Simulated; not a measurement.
# OCN2H6, r2SCAN: a self-consistent calculation at fixed positions

Program: an electronic-structure code (development build), plane waves with its own PAW datasets. The system is an isolated atom, molecule or cluster in a periodic box.

## Input

Lengths are in Å, energies in eV and positions fractional. Keys for the starting density, mixing and convergence are left out.

```yaml
crystal:
  lattice:
    - [13.607739, 0.0, 0.0]
    - [0.0, 13.375376, 0.0]
    - [0.0, 0.0, 14.982011]
  atoms:
    - { symbol: O, position: [0.555243076, 0.565690703, 0.407117064] }
    - { symbol: C, position: [0.527836533, 0.493159992, 0.47166603] }
    - { symbol: "N", position: [0.474459066, 0.545018153, 0.548268978] }
    - { symbol: "N", position: [0.453048854, 0.471097908, 0.612515182] }
    - { symbol: H, position: [0.499396453, 0.583540456, 0.371799433] }
    - { symbol: H, position: [0.478235594, 0.443215768, 0.44184945] }
    - { symbol: H, position: [0.590651823, 0.457348873, 0.495350285] }
    - { symbol: H, position: [0.409348177, 0.566649455, 0.520395198] }
    - { symbol: H, position: [0.414609168, 0.416459544, 0.583321162] }
    - { symbol: H, position: [0.519105384, 0.43796914, 0.628200567] }
kpoints:
  mp_grid: { grid: [1, 1, 1], shift: [0.0, 0.0, 0.0] }
magnetization:
  spin_polarized: false
scf:
  occupations: { method: fermi_dirac }
  lower_state_search: "off"
hamiltonian:
  pseudopotentials: { kind: paw }
  xc: r2scan
basis:
  ecutwfc: 500
```

## Result

- Free energy: -1684.3717 eV per cell, -168.4372 eV per atom (its zero depends on the PAW datasets)
- Energy extrapolated to zero smearing: -1684.3717 eV per cell
- Valence electrons: 26
- k-points at the start of the run: 1
- Spin: not polarised

Electrons near each atom are the smooth valence density's integral over a sphere (radii in Å: O 0.95, C 1.06, N 1.02, H 0.66). The spheres may overlap, only waves up to 11 Å⁻¹ are summed, and the values aren't ionic charges.

| Atom | Electrons |
|---|---|
| O 1 | 6.00 |
| C 2 | 4.87 |
| N 3 | 5.49 |
| N 4 | 5.55 |
| H 5 | 1.09 |
| H 6 | 0.96 |
| H 7 | 0.96 |
| H 8 | 0.97 |
| H 9 | 1.02 |
| H 10 | 0.95 |

Long-wave Fourier components of the smooth valence density, as its integral over the cell times exp(-iG·r), in electrons:

| h k l | d, Å | Re | Im |
|---|---|---|---|
| 0 0 1 | 14.982 | -22.2 | 1.05 |
| 1 0 0 | 13.608 | -24.3 | 0.09 |
| 0 1 0 | 13.375 | -24.1 | 2.29 |
| 1 0 1 | 10.073 | 23.5 | -1.18 |
| 1 0 -1 | 10.073 | 18.1 | 0.82 |
| 0 1 1 | 9.978 | 22.6 | -3.23 |
| 0 1 -1 | 9.978 | 18.7 | -0.89 |
| 1 1 0 | 9.539 | 21.8 | -2.20 |
| 1 -1 0 | 9.539 | 23.4 | 2.14 |
| 1 1 1 | 8.046 | -23.1 | 3.50 |
| 1 1 -1 | 8.046 | -14.4 | 0.67 |
| 1 -1 1 | 8.046 | -20.6 | -1.02 |
| 1 -1 -1 | 8.046 | -19.2 | -2.61 |
| 0 0 2 | 7.491 | 13.0 | -1.20 |

This state isn't known to be the ground state.
